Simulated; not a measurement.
# NaCdZr2F11, PBEsol: a self-consistent calculation at fixed positions

Program: an electronic-structure code (development build), plane waves with its own PAW datasets. The cell is a known structure type with other elements put in, then strained and with its atoms displaced. It was generated, and needn't be a real material.

## Input

Lengths are in Å, energies in eV and positions fractional. Keys for the starting density, mixing and convergence are left out.

```yaml
crystal:
  lattice:
    - [4.654004, 3.428022, -0.004653]
    - [4.660475, -3.436745, -0.008438]
    - [3.525763, -0.00721, -7.111048]
  atoms:
    - { symbol: Na, position: [0.987009, 0.004994, 0.008412] }
    - { symbol: Cd, position: [0.016383, 0.997737, 0.493459] }
    - { symbol: Zr, position: [0.516863, 0.529203, 0.735583] }
    - { symbol: Zr, position: [0.493355, 0.496625, 0.250901] }
    - { symbol: F, position: [0.49126, 0.507836, 0.493616] }
    - { symbol: F, position: [0.346829, 0.642795, 0.013557] }
    - { symbol: F, position: [0.67052, 0.337447, 0.005276] }
    - { symbol: F, position: [0.256997, 0.268204, 0.327743] }
    - { symbol: F, position: [0.706389, 0.748922, 0.67192] }
    - { symbol: F, position: [0.25802, 0.286617, 0.871248] }
    - { symbol: F, position: [0.726755, 0.736506, 0.110014] }
    - { symbol: F, position: [0.207241, 0.836846, 0.696004] }
    - { symbol: F, position: [0.196691, 0.75204, 0.307259] }
    - { symbol: F, position: [0.779893, 0.180659, 0.303527] }
    - { symbol: F, position: [0.791097, 0.22421, 0.703553] }
kpoints:
  mp_grid: { grid: [4, 4, 3], shift: [0.5, 0.0, 0.0] }
magnetization:
  spin_polarized: false
scf:
  occupations: { method: cold, width: 0.0155 }
  lower_state_search: "off"
hamiltonian:
  pseudopotentials: { kind: paw }
  xc: pbesol
basis:
  ecutwfc: 420
```

## Result

- Free energy: -26739.0785 eV per cell, -1782.6052 eV per atom (its zero depends on the PAW datasets)
- Energy extrapolated to zero smearing: -26739.0785 eV per cell
- Valence electrons: 130
- k-points at the start of the run: 24
- Spin: not polarised

Electrons near each atom are the smooth valence density's integral over a sphere (radii in Å: Na 1.40, Cd 1.40, Zr 1.40, F 0.96). The spheres may overlap, only waves up to 11 Å⁻¹ are summed, and the values aren't ionic charges.

| Atom | Electrons |
|---|---|
| Na 1 | 8.32 |
| Cd 2 | 18.74 |
| Zr 3 | 10.76 |
| Zr 4 | 10.68 |
| F 5 | 6.82 |
| F 6 | 6.73 |
| F 7 | 6.71 |
| F 8 | 6.75 |
| F 9 | 6.85 |
| F 10 | 6.69 |
| F 11 | 6.72 |
| F 12 | 6.72 |
| F 13 | 6.77 |
| F 14 | 6.71 |
| F 15 | 6.72 |

Long-wave Fourier components of the smooth valence density, as its integral over the cell times exp(-iG·r), in electrons:

| h k l | d, Å | Re | Im |
|---|---|---|---|
| 0 0 1 | 7.106 | -9.09 | -1.60 |
| 0 1 0 | 5.303 | -2.23 | 1.03 |
| 1 0 0 | 5.297 | -2.81 | -0.65 |
| 0 1 1 | 4.982 | -15.4 | 0.05 |
| 1 0 1 | 4.972 | -14.5 | 2.78 |
| 1 1 1 | 4.600 | -5.74 | -0.31 |
| 1 1 0 | 4.170 | 56.8 | -1.81 |
| 1 0 -1 | 3.768 | -6.28 | 4.74 |
| 0 1 -1 | 3.768 | -9.15 | -2.20 |
| 1 1 2 | 3.613 | 4.82 | -1.43 |
| 0 0 2 | 3.553 | 1.48 | -0.89 |
| 0 1 2 | 3.438 | 38.4 | 0.51 |
| 1 0 2 | 3.433 | 39.2 | 3.26 |
| 1 -1 0 | 3.432 | 39.1 | 3.81 |

This state isn't known to be the ground state.
